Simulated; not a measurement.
# Yb2Sb2, a composed functional: a self-consistent calculation at fixed positions

Program: an electronic-structure code (development build), plane waves with its own PAW datasets. The cell is strained, with displaced atoms. It was generated, and needn't be a real material.

## Input

Lengths are in Å, energies in eV and positions fractional. Keys for the starting density, mixing and convergence are left out.

```yaml
crystal:
  lattice:
    - [-2.9693, -0.000758, 2.958366]
    - [2.971204, -0.008452, 2.96027]
    - [-0.007694, 5.884569, -0.009211]
  atoms:
    - { symbol: Yb, position: [0.015881, 0.004241, 0.019691] }
    - { symbol: Yb, position: [0.470945, 0.48993, 0.495886] }
    - { symbol: Sb, position: [0.018604, 0.993752, 0.510015] }
    - { symbol: Sb, position: [0.519751, 0.501466, 0.010413] }
kpoints:
  mp_grid: { grid: [3, 3, 2], shift: [0, 0, 0] }
magnetization:
  spin_polarized: false
scf:
  occupations: { method: fermi_dirac, width: 0.1126 }
hamiltonian:
  pseudopotentials: { kind: paw }
  xc: { preset: r2scan0, exx: 0.148 }
basis:
  ecutwfc: 500
```

## Result

The hybrid ran on the mesh above. Its free energy and density were then corrected to a 4×4×3 mesh, by adding the change that an r2SCAN run showed between the two meshes.

- Free energy: -40606.3391 eV per cell, -10151.5848 eV per atom (its zero depends on the PAW datasets)
- Valence electrons: 78
- k-points at the start of the run: 10
- Spin: not polarised

Electrons near each atom are the smooth valence density's integral over a sphere (radii in Å: Yb 1.40, Sb 1.40). The spheres may overlap, only waves up to 11 Å⁻¹ are summed, and the values aren't ionic charges.

| Atom | Electrons |
|---|---|
| Yb 1 | 22.17 |
| Yb 2 | 22.19 |
| Sb 3 | 13.40 |
| Sb 4 | 13.39 |

Long-wave Fourier components of the smooth valence density, as its integral over the cell times exp(-iG·r), in electrons:

| h k l | d, Å | Re | Im |
|---|---|---|---|
| 0 0 1 | 5.885 | -0.15 | -3.22 |
| 0 1 0 | 4.194 | 0.02 | -1.19 |
| 1 0 0 | 4.191 | 0.23 | -5.36 |
| 0 1 -1 | 3.422 | 15.5 | 0.81 |
| 1 0 -1 | 3.415 | 15.3 | 4.30 |
| 1 0 1 | 3.413 | 15.0 | 3.39 |
| 0 1 1 | 3.409 | 15.3 | -0.10 |
| 1 -1 0 | 2.970 | 50.0 | -1.63 |
| 1 1 0 | 2.959 | 49.6 | 0.07 |
| 0 0 2 | 2.942 | 49.4 | -5.38 |
| 1 -1 1 | 2.654 | -0.08 | -4.89 |
| 1 -1 -1 | 2.649 | 0.07 | -0.28 |
| 1 1 -1 | 2.647 | 0.35 | -3.75 |
| 1 1 1 | 2.640 | 0.01 | -8.29 |

This state isn't known to be the ground state.
